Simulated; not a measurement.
# Pt4Zn2Cd3Rh, r2SCAN: a self-consistent calculation at fixed positions

Program: an electronic-structure code (development build), plane waves with its own PAW datasets. The cell is a stack of two films. It was generated, and needn't be a real material.

## Input

Lengths are in Å, energies in eV and positions fractional. Keys for the starting density, mixing and convergence are left out.

```yaml
crystal:
  lattice:
    - [3.04401, -0.00302, -0.017801]
    - [-0.00302, 3.100822, 0.018401]
    - [-0.098348, 0.101663, 16.903305]
  atoms:
    - { symbol: Pt, position: [0.609514, 0.458363, 0.051824] }
    - { symbol: Pt, position: [0.552264, 0.467738, 0.430731] }
    - { symbol: Pt, position: [0.545995, 0.422325, 0.255613] }
    - { symbol: Pt, position: [0.545423, 0.533932, 0.615422] }
    - { symbol: Zn, position: [0.076948, 0.914955, 0.323159] }
    - { symbol: Zn, position: [0.038508, 0.945345, 0.70698] }
    - { symbol: Cd, position: [0.012658, 0.914287, 0.14692] }
    - { symbol: Cd, position: [0.051832, 0.915983, 0.531306] }
    - { symbol: Rh, position: [0.71594, 0.126516, 0.834491] }
    - { symbol: Cd, position: [0.189724, 0.646283, 0.937869] }
kpoints:
  mp_grid: { grid: [6, 6, 1], shift: [0.0, 0.5, 0.5] }
magnetization:
  spin_polarized: false
scf:
  occupations: { method: fermi_dirac }
  lower_state_search: "off"
hamiltonian:
  pseudopotentials: { kind: paw }
  xc: r2scan
basis:
  ecutwfc: 500
```

## Result

- Free energy: -88018.3552 eV per cell, -8801.8355 eV per atom (its zero depends on the PAW datasets)
- Energy extrapolated to zero smearing: -88018.2918 eV per cell
- Valence electrons: 173
- k-points at the start of the run: 18
- Spin: not polarised

Electrons near each atom are the smooth valence density's integral over a sphere (radii in Å: Pt 1.40, Zn 1.40, Cd 1.40, Rh 1.40). The spheres may overlap, only waves up to 11 Å⁻¹ are summed, and the values aren't ionic charges.

| Atom | Electrons |
|---|---|
| Pt 1 | 17.23 |
| Pt 2 | 16.98 |
| Pt 3 | 17.23 |
| Pt 4 | 17.34 |
| Zn 5 | 11.80 |
| Zn 6 | 11.41 |
| Cd 7 | 19.09 |
| Cd 8 | 19.38 |
| Rh 9 | 16.11 |
| Cd 10 | 19.10 |

Long-wave Fourier components of the smooth valence density, as its integral over the cell times exp(-iG·r), in electrons:

| h k l | d, Å | Re | Im |
|---|---|---|---|
| 0 0 1 | 16.901 | -2.29 | -8.19 |
| 0 0 2 | 8.451 | 10.7 | -7.78 |
| 0 0 3 | 5.634 | -5.75 | 14.9 |
| 0 0 4 | 4.225 | -5.59 | -4.06 |
| 0 0 5 | 3.380 | -10.1 | -2.00 |
| 0 1 0 | 3.101 | -4.22 | 16.4 |
| 0 1 1 | 3.056 | -6.20 | 6.78 |
| 1 0 0 | 3.044 | 4.74 | 3.44 |
| 0 1 -1 | 3.043 | -4.79 | -9.58 |
| 1 0 -1 | 3.002 | 4.25 | -2.89 |
| 1 0 1 | 2.990 | 2.01 | 4.06 |
| 0 1 2 | 2.922 | -10.8 | 7.26 |
| 0 1 -2 | 2.900 | -28.4 | 17.0 |
| 1 0 -2 | 2.874 | -6.27 | -0.78 |

This state isn't known to be the ground state.
